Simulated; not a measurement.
# Br8Be4, PBE: a self-consistent calculation at fixed positions

Program: an electronic-structure code (development build), plane waves with its own PAW datasets. The cell is strained, with displaced atoms. It was generated, and needn't be a real material.

## Input

Lengths are in Å, energies in eV and positions fractional. Keys for the starting density, mixing and convergence are left out.

```yaml
crystal:
  lattice:
    - [2.807366, 5.387014, 8.289152]
    - [5.617283, 0.009586, -0.006852]
    - [2.821006, 5.235581, -2.672866]
  atoms:
    - { symbol: Br, position: [0.080603, 0.150216, 0.128644] }
    - { symbol: Br, position: [0.573919, 0.075158, 0.704566] }
    - { symbol: Br, position: [0.452192, 0.907461, 0.35937] }
    - { symbol: Br, position: [0.94999, 0.91172, 0.858264] }
    - { symbol: Br, position: [0.200088, 0.343187, 0.559482] }
    - { symbol: Br, position: [0.697204, 0.310439, 0.032526] }
    - { symbol: Br, position: [0.287174, 0.659633, 0.96884] }
    - { symbol: Br, position: [0.801412, 0.706869, 0.432686] }
    - { symbol: Be, position: [0.111465, 0.03602, 0.874386] }
    - { symbol: Be, position: [0.638665, 0.96099, 0.391169] }
    - { symbol: Be, position: [0.35469, 0.025008, 0.650081] }
    - { symbol: Be, position: [0.892479, 0.95861, 0.169669] }
kpoints:
  mp_grid: { grid: [2, 4, 3], shift: [0.5, 0.0, 0.5] }
magnetization:
  spin_polarized: false
scf:
  occupations: { method: fermi_dirac }
  lower_state_search: "off"
hamiltonian:
  pseudopotentials: { kind: paw }
  xc: pbe
basis:
  ecutwfc: 420
```

## Result

- Free energy: -22646.2420 eV per cell, -1887.1868 eV per atom (its zero depends on the PAW datasets)
- Energy extrapolated to zero smearing: -22646.2420 eV per cell
- Valence electrons: 64
- k-points at the start of the run: 12
- Spin: not polarised

Electrons near each atom are the smooth valence density's integral over a sphere (radii in Å: Br 1.40, Be 1.31). The spheres may overlap, only waves up to 11 Å⁻¹ are summed, and the values aren't ionic charges.

| Atom | Electrons |
|---|---|
| Br 1 | 6.22 |
| Br 2 | 6.09 |
| Br 3 | 6.20 |
| Br 4 | 6.28 |
| Br 5 | 6.22 |
| Br 6 | 6.10 |
| Br 7 | 6.11 |
| Br 8 | 6.40 |
| Be 9 | 2.66 |
| Be 10 | 2.58 |
| Be 11 | 2.10 |
| Be 12 | 2.36 |

Long-wave Fourier components of the smooth valence density, as its integral over the cell times exp(-iG·r), in electrons:

| h k l | d, Å | Re | Im |
|---|---|---|---|
| 1 0 0 | 9.833 | 0.63 | -0.42 |
| 0 0 1 | 5.841 | 2.89 | 1.11 |
| 1 0 1 | 5.267 | 9.18 | -1.06 |
| 1 1 1 | 4.964 | 14.4 | 1.54 |
| 0 1 0 | 4.949 | 11.8 | -0.68 |
| 2 0 0 | 4.916 | -2.68 | -3.43 |
| 0 1 1 | 4.858 | 1.67 | -1.61 |
| 1 1 0 | 4.842 | -2.57 | 1.91 |
| 1 0 -1 | 4.808 | 4.99 | -0.43 |
| 2 1 1 | 4.100 | -0.66 | 0.58 |
| 1 -1 0 | 4.093 | 0.34 | 3.25 |
| 2 0 1 | 3.970 | 2.24 | -1.43 |
| 1 -1 -1 | 3.927 | -2.50 | 0.05 |
| 2 1 0 | 3.917 | -0.28 | -0.26 |

This state isn't known to be the ground state.
